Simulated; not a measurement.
# LiCuO2, B3LYP: a self-consistent calculation at fixed positions

Program: an electronic-structure code (development build), plane waves with its own PAW datasets. The cell is a crystal's, with a point defect. It was generated, and needn't be a real material.

## Input

Lengths are in Å, energies in eV and positions fractional. Keys for the starting density, mixing and convergence are left out.

```yaml
crystal:
  lattice:
    - [0.055858, 2.863551, 0.02401]
    - [3.602198, 0.07137, 0.002523]
    - [1.825791, 1.428101, -4.785221]
  atoms:
    - { symbol: Li, position: [0.297921, 0.784701, 0.442563] }
    - { symbol: Cu, position: [0.991852, 0.496111, 0.996385], spin: 1.0 }
    - { symbol: O, position: [0.359949, 0.363148, 0.2791] }
    - { symbol: O, position: [0.635046, 0.639103, 0.709969] }
kpoints:
  mp_grid: { grid: [4, 3, 2], shift: [0, 0, 0] }
magnetization:
  spin_polarized: true
scf:
  occupations: { method: fermi_dirac, width: 0.0112 }
hamiltonian:
  pseudopotentials: { kind: paw }
  xc: b3lyp
basis:
  ecutwfc: 420
```

## Result

The hybrid ran on the mesh above. Its free energy and density were then corrected to a 6×5×4 mesh, by adding the change that a BLYP run showed between the two meshes.

- Free energy: -7975.1859 eV per cell, -1993.7965 eV per atom (its zero depends on the PAW datasets)
- Valence electrons: 34
- k-points at the start of the run: 14
- Spin: collinear, with every site's spin moment under 0.01 μB

Electrons near each atom are the smooth valence density's integral over a sphere (radii in Å: Li 1.40, Cu 1.40, O 0.95). The spheres may overlap, only waves up to 11 Å⁻¹ are summed, and the values aren't ionic charges.

| Atom | Electrons |
|---|---|
| Li 1 | 3.78 |
| Cu 2 | 18.80 |
| O 3 | 5.56 |
| O 4 | 5.58 |

Long-wave Fourier components of the smooth valence density, as its integral over the cell times exp(-iG·r), in electrons:

| h k l | d, Å | Re | Im |
|---|---|---|---|
| 0 0 1 | 4.798 | 12.1 | -0.44 |
| 0 1 0 | 3.372 | -20.8 | 1.56 |
| 0 1 1 | 3.370 | -20.6 | -2.78 |
| 1 0 0 | 2.755 | 7.74 | -1.08 |
| 1 0 1 | 2.730 | 8.55 | 2.52 |
| 0 0 2 | 2.399 | 7.32 | 1.17 |
| 0 1 -1 | 2.392 | -7.22 | -1.71 |
| 0 1 2 | 2.390 | -6.91 | 1.01 |
| 1 1 1 | 2.284 | -7.03 | -0.66 |
| 1 -1 0 | 2.199 | -7.07 | -0.04 |
| 1 0 -1 | 2.151 | 18.9 | 1.47 |
| 1 0 2 | 2.115 | 18.4 | 0.23 |
| 1 1 0 | 2.074 | -11.3 | -1.67 |
| 1 1 2 | 2.051 | -11.7 | -1.23 |

This state isn't known to be the ground state.
